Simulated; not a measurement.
# Ag4O14C2Mg2V4, PBE: a self-consistent calculation at fixed positions

Program: an electronic-structure code (development build), plane waves with its own PAW datasets. The cell is a stack of two films. It was generated, and needn't be a real material.

## Input

Lengths are in Å, energies in eV and positions fractional. Keys for the starting density, mixing and convergence are left out.

```yaml
crystal:
  lattice:
    - [5.935864, -0.015208, -0.019462]
    - [0.023356, -9.007527, -0.166331]
    - [-0.022049, 0.122706, 6.393818]
  atoms:
    - { symbol: Ag, position: [0.812419, 0.785404, 0.211069] }
    - { symbol: Ag, position: [0.389149, 0.284876, 0.224114] }
    - { symbol: Ag, position: [0.386866, 0.629503, 0.220842] }
    - { symbol: Ag, position: [0.814823, 0.12542, 0.213507] }
    - { symbol: O, position: [0.547134, 0.955068, 0.257096] }
    - { symbol: O, position: [0.646766, 0.456178, 0.172687] }
    - { symbol: O, position: [0.969697, 0.341763, 0.243192] }
    - { symbol: O, position: [0.233478, 0.845627, 0.190115] }
    - { symbol: O, position: [0.231913, 0.070601, 0.193351] }
    - { symbol: O, position: [0.972782, 0.56863, 0.236847] }
    - { symbol: C, position: [0.870946, 0.452723, 0.214739] }
    - { symbol: C, position: [0.342405, 0.956058, 0.213511] }
    - { symbol: Mg, position: [0.358771, 0.124662, 0.58734] }
    - { symbol: Mg, position: [0.855836, 0.373066, 0.584654] }
    - { symbol: V, position: [0.603464, 0.750142, 0.585054] }
    - { symbol: V, position: [0.362275, 0.499458, 0.790996] }
    - { symbol: V, position: [0.859348, 0.00309, 0.801431] }
    - { symbol: V, position: [0.107448, 0.747319, 0.587304] }
    - { symbol: O, position: [0.135324, 0.511259, 0.582415] }
    - { symbol: O, position: [0.858429, 0.762853, 0.776539] }
    - { symbol: O, position: [0.361435, 0.735885, 0.77577] }
    - { symbol: O, position: [0.635523, 0.98601, 0.585622] }
    - { symbol: O, position: [0.856238, 0.233865, 0.82424] }
    - { symbol: O, position: [0.076993, 0.985657, 0.587798] }
    - { symbol: O, position: [0.579945, 0.514267, 0.587849] }
    - { symbol: O, position: [0.358953, 0.263177, 0.824344] }
kpoints:
  mp_grid: { grid: [3, 2, 3], shift: [0.5, 0.5, 0.0] }
magnetization:
  spin_polarized: false
scf:
  occupations: { method: fermi_dirac, width: 0.0544 }
  lower_state_search: "off"
hamiltonian:
  pseudopotentials: { kind: paw }
  xc: pbe
basis:
  ecutwfc: 420
```

## Result

- Free energy: -54297.4249 eV per cell, -2088.3625 eV per atom (its zero depends on the PAW datasets)
- Energy extrapolated to zero smearing: -54297.3224 eV per cell
- Valence electrons: 240
- k-points at the start of the run: 9
- Spin: not polarised

Electrons near each atom are the smooth valence density's integral over a sphere (radii in Å: Ag 1.40, O 0.95, C 1.06, Mg 1.40, V 1.40). The spheres may overlap, only waves up to 11 Å⁻¹ are summed, and the values aren't ionic charges.

| Atom | Electrons |
|---|---|
| Ag 1 | 18.04 |
| Ag 2 | 18.01 |
| Ag 3 | 18.06 |
| Ag 4 | 18.00 |
| O 5 | 6.03 |
| O 6 | 5.85 |
| O 7 | 6.15 |
| O 8 | 6.10 |
| O 9 | 6.03 |
| O 10 | 6.06 |
| C 11 | 6.56 |
| C 12 | 6.81 |
| Mg 13 | 9.32 |
| Mg 14 | 9.21 |
| V 15 | 12.54 |
| V 16 | 12.51 |
| V 17 | 12.45 |
| V 18 | 12.44 |
| O 19 | 5.64 |
| O 20 | 5.65 |
| O 21 | 5.65 |
| O 22 | 5.64 |
| O 23 | 5.51 |
| O 24 | 5.63 |
| O 25 | 5.66 |
| O 26 | 5.53 |

Long-wave Fourier components of the smooth valence density, as its integral over the cell times exp(-iG·r), in electrons:

| h k l | d, Å | Re | Im |
|---|---|---|---|
| 0 1 0 | 9.003 | 0.46 | 12.7 |
| 0 0 1 | 6.390 | -18.3 | -30.0 |
| 1 0 0 | 5.936 | -9.28 | 6.11 |
| 0 1 -1 | 5.306 | 8.00 | -12.0 |
| 0 1 1 | 5.121 | -4.97 | -12.6 |
| 1 1 0 | 4.967 | 13.0 | 19.2 |
| 1 -1 0 | 4.944 | 15.8 | 17.6 |
| 0 2 0 | 4.501 | -13.2 | -8.34 |
| 1 0 -1 | 4.363 | -5.92 | -5.06 |
| 1 0 1 | 4.335 | 4.28 | 8.98 |
| 1 1 -1 | 3.973 | 16.9 | 0.53 |
| 1 -1 1 | 3.939 | 4.96 | 11.8 |
| 1 -1 -1 | 3.882 | 17.9 | 2.21 |
| 1 1 1 | 3.873 | 7.08 | 18.3 |

This state isn't known to be the ground state.
